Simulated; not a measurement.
# Au5ZnAg, PBE: a self-consistent calculation at fixed positions

Program: an electronic-structure code (development build), plane waves with its own PAW datasets. The cell is a known structure type with other elements put in, then strained and with its atoms displaced. It was generated, and needn't be a real material.

## Input

Lengths are in Å, energies in eV and positions fractional. Keys for the starting density, mixing and convergence are left out.

```yaml
crystal:
  lattice:
    - [4.143081, -0.043553, 0.118644]
    - [-0.043553, 3.969073, -0.045785]
    - [0.20838, -0.080414, 7.179479]
  atoms:
    - { symbol: Au, position: [0.471004, 0.049666, 0.739365] }
    - { symbol: Au, position: [0.067236, 0.54506, 0.711794] }
    - { symbol: Au, position: [0.465504, 0.95553, 0.270023] }
    - { symbol: Au, position: [0.019366, 0.465667, 0.290766] }
    - { symbol: Au, position: [0.002883, 0.982523, 0.973459] }
    - { symbol: Zn, position: [0.513341, 0.350737, 0.013999] }
    - { symbol: Ag, position: [0.021205, 0.002481, 0.505378] }
kpoints:
  mp_grid: { grid: [4, 5, 3], shift: [0.0, 0.5, 0.5] }
magnetization:
  spin_polarized: false
scf:
  occupations: { method: fermi_dirac }
  lower_state_search: "off"
hamiltonian:
  pseudopotentials: { kind: paw }
  xc: pbe
basis:
  ecutwfc: 420
```

## Result

- Free energy: -76652.8856 eV per cell, -10950.4122 eV per atom (its zero depends on the PAW datasets)
- Energy extrapolated to zero smearing: -76652.8551 eV per cell
- Valence electrons: 126
- k-points at the start of the run: 31
- Spin: not polarised

Electrons near each atom are the smooth valence density's integral over a sphere (radii in Å: Au 1.40, Zn 1.40, Ag 1.40). The spheres may overlap, only waves up to 11 Å⁻¹ are summed, and the values aren't ionic charges.

| Atom | Electrons |
|---|---|
| Au 1 | 18.18 |
| Au 2 | 18.19 |
| Au 3 | 18.02 |
| Au 4 | 18.00 |
| Au 5 | 18.09 |
| Zn 6 | 11.64 |
| Ag 7 | 18.77 |

Long-wave Fourier components of the smooth valence density, as its integral over the cell times exp(-iG·r), in electrons:

| h k l | d, Å | Re | Im |
|---|---|---|---|
| 0 0 1 | 7.169 | -1.24 | 2.65 |
| 1 0 0 | 4.137 | 19.0 | -15.0 |
| 0 1 0 | 3.968 | 22.9 | -5.93 |
| 1 0 1 | 3.676 | -10.2 | 7.07 |
| 0 0 2 | 3.585 | -14.0 | 3.78 |
| 0 1 -1 | 3.504 | -2.85 | -9.22 |
| 1 0 -1 | 3.498 | -16.9 | 2.27 |
| 0 1 1 | 3.440 | -1.98 | -2.81 |
| 1 -1 0 | 2.893 | -15.4 | -9.31 |
| 1 1 0 | 2.835 | -11.9 | 7.70 |
| 1 0 2 | 2.789 | 15.9 | 11.9 |
| 1 -1 1 | 2.737 | 17.4 | -5.26 |
| 0 1 -2 | 2.689 | 15.2 | -9.92 |
| 1 1 1 | 2.658 | -3.05 | 10.5 |

This state isn't known to be the ground state.
